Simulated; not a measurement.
# Cu2Y2Pb2, r2SCAN with spin-orbit coupling: a self-consistent calculation at fixed positions

Program: an electronic-structure code (development build), plane waves with its own PAW datasets. The cell is a known structure type with other elements put in, then strained and with its atoms displaced. It was generated, and needn't be a real material.

## Input

Lengths are in Å, energies in eV and positions fractional. Keys for the starting density, mixing and convergence are left out.

```yaml
crystal:
  lattice:
    - [4.491831, -0.107541, -0.046534]
    - [-2.339049, 4.088453, 0.023395]
    - [-0.083575, 0.000266, 8.098775]
  atoms:
    - { symbol: Cu, position: [0.295241, 0.661354, 0.229842], spin: 1, spin_axis: [-0.01032, 3.0e-05, 0.99995] }
    - { symbol: Cu, position: [0.598806, 0.313327, 0.739814], spin: 1, spin_axis: [-0.01032, 3.0e-05, 0.99995] }
    - { symbol: "Y", position: [0.073505, 0.085416, 0.993428] }
    - { symbol: "Y", position: [0.952537, 0.012996, 0.525903] }
    - { symbol: Pb, position: [0.32054, 0.642607, 0.76186] }
    - { symbol: Pb, position: [0.676611, 0.288533, 0.24962] }
kpoints:
  mp_grid: { grid: [5, 5, 3], shift: [0.5, 0.0, 0.5] }
magnetization:
  noncollinear: true
  spin_orbit: true
scf:
  occupations: { method: fermi_dirac }
hamiltonian:
  pseudopotentials: { kind: paw_fr }
  xc: r2scan
basis:
  ecutwfc: 500
```

## Result

- Free energy: -44745.8074 eV per cell, -7457.6346 eV per atom (its zero depends on the PAW datasets)
- Energy extrapolated to zero smearing: -44745.7790 eV per cell
- Valence electrons: 88
- k-points at the start of the run: 75
- Spin: spinor wavefunctions, with every site's spin moment under 0.01 μB

Electrons near each atom are the smooth valence density's integral over a sphere (radii in Å: Cu 1.40, Y 1.40, Pb 1.40). The spheres may overlap, only waves up to 11 Å⁻¹ are summed, and the values aren't ionic charges.

| Atom | Electrons |
|---|---|
| Cu 1 | 18.58 |
| Cu 2 | 18.60 |
| Y 3 | 8.77 |
| Y 4 | 8.71 |
| Pb 5 | 12.37 |
| Pb 6 | 12.34 |

Long-wave Fourier components of the smooth valence density, as the integral over the cell of the density times exp(-iG·r), in electrons:

| h k l | d, Å | Re | Im |
|---|---|---|---|
| 0 0 1 | 8.098 | 2.24 | 2.01 |
| 0 0 2 | 4.049 | -37.9 | -6.44 |
| 0 1 0 | 4.031 | -10.6 | -7.19 |
| 1 -1 0 | 4.002 | -12.9 | 1.78 |
| 1 0 0 | 3.845 | -13.6 | -7.21 |
| 1 -1 -1 | 3.614 | -13.5 | -9.84 |
| 0 1 -1 | 3.610 | -14.1 | 0.44 |
| 0 1 1 | 3.608 | 10.3 | 0.41 |
| 1 -1 1 | 3.562 | 11.8 | 12.2 |
| 1 0 -1 | 3.498 | 7.97 | -0.57 |
| 1 0 1 | 3.449 | -8.65 | -14.4 |
| 1 -1 -2 | 2.872 | 29.6 | 2.60 |
| 0 1 -2 | 2.858 | 27.0 | -0.83 |
| 0 1 2 | 2.856 | 28.2 | 0.57 |

This state isn't known to be the ground state.
